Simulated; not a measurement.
# O2, PBE: a self-consistent calculation at fixed positions

Program: an electronic-structure code (development build), plane waves with its own PAW datasets. The system is an isolated atom, molecule or cluster in a periodic box.

## Input

Lengths are in Å, energies in eV and positions fractional. Keys for the starting density, mixing and convergence are left out.

```yaml
crystal:
  lattice:
    - [8.551818, 0.0, 0.0]
    - [0.0, 8.250021, 0.0]
    - [0.0, 0.0, 7.60057]
  atoms:
    - { symbol: O, position: [0.663955, 0.706928, 0.129484] }
    - { symbol: O, position: [0.815943, 0.686169, 0.286179] }
kpoints:
  mp_grid: { grid: [1, 1, 1], shift: [0.0, 0.0, 0.0] }
magnetization:
  spin_polarized: false
scf:
  occupations: { method: fermi_dirac }
  lower_state_search: "off"
hamiltonian:
  pseudopotentials: { kind: paw }
  xc: pbe
basis:
  ecutwfc: 420
```

## Result

- Free energy: -1125.3914 eV per cell, -562.6957 eV per atom (its zero depends on the PAW datasets)
- Energy extrapolated to zero smearing: -1125.2527 eV per cell
- Valence electrons: 12
- k-points at the start of the run: 1
- Spin: not polarised

Electrons near each atom are the smooth valence density's integral over a sphere (radii in Å: O 0.95). The spheres may overlap, only waves up to 11 Å⁻¹ are summed, and the values aren't ionic charges.

| Atom | Electrons |
|---|---|
| O 1 | 5.07 |
| O 2 | 5.07 |

Long-wave Fourier components of the smooth valence density, as its integral over the cell times exp(-iG·r), in electrons:

| h k l | d, Å | Re | Im |
|---|---|---|---|
| 1 0 0 | 8.552 | -0.64 | 10.2 |
| 0 1 0 | 8.250 | -3.74 | 10.7 |
| 0 0 1 | 7.601 | 2.61 | -9.62 |
| 1 1 0 | 5.938 | -9.17 | -3.87 |
| 1 -1 0 | 5.938 | 8.98 | -2.51 |
| 1 0 1 | 5.681 | 5.83 | 1.98 |
| 1 0 -1 | 5.681 | -10.5 | 2.15 |
| 0 1 1 | 5.590 | 8.06 | 5.52 |
| 0 1 -1 | 5.590 | -9.10 | -0.65 |
| 1 1 1 | 4.679 | -3.93 | 5.02 |
| 1 1 -1 | 4.679 | 1.36 | -10.1 |
| 1 -1 1 | 4.679 | -0.04 | -5.29 |
| 1 -1 -1 | 4.679 | 5.22 | 8.76 |
| 2 0 0 | 4.276 | -5.74 | -0.73 |

This state isn't known to be the ground state.
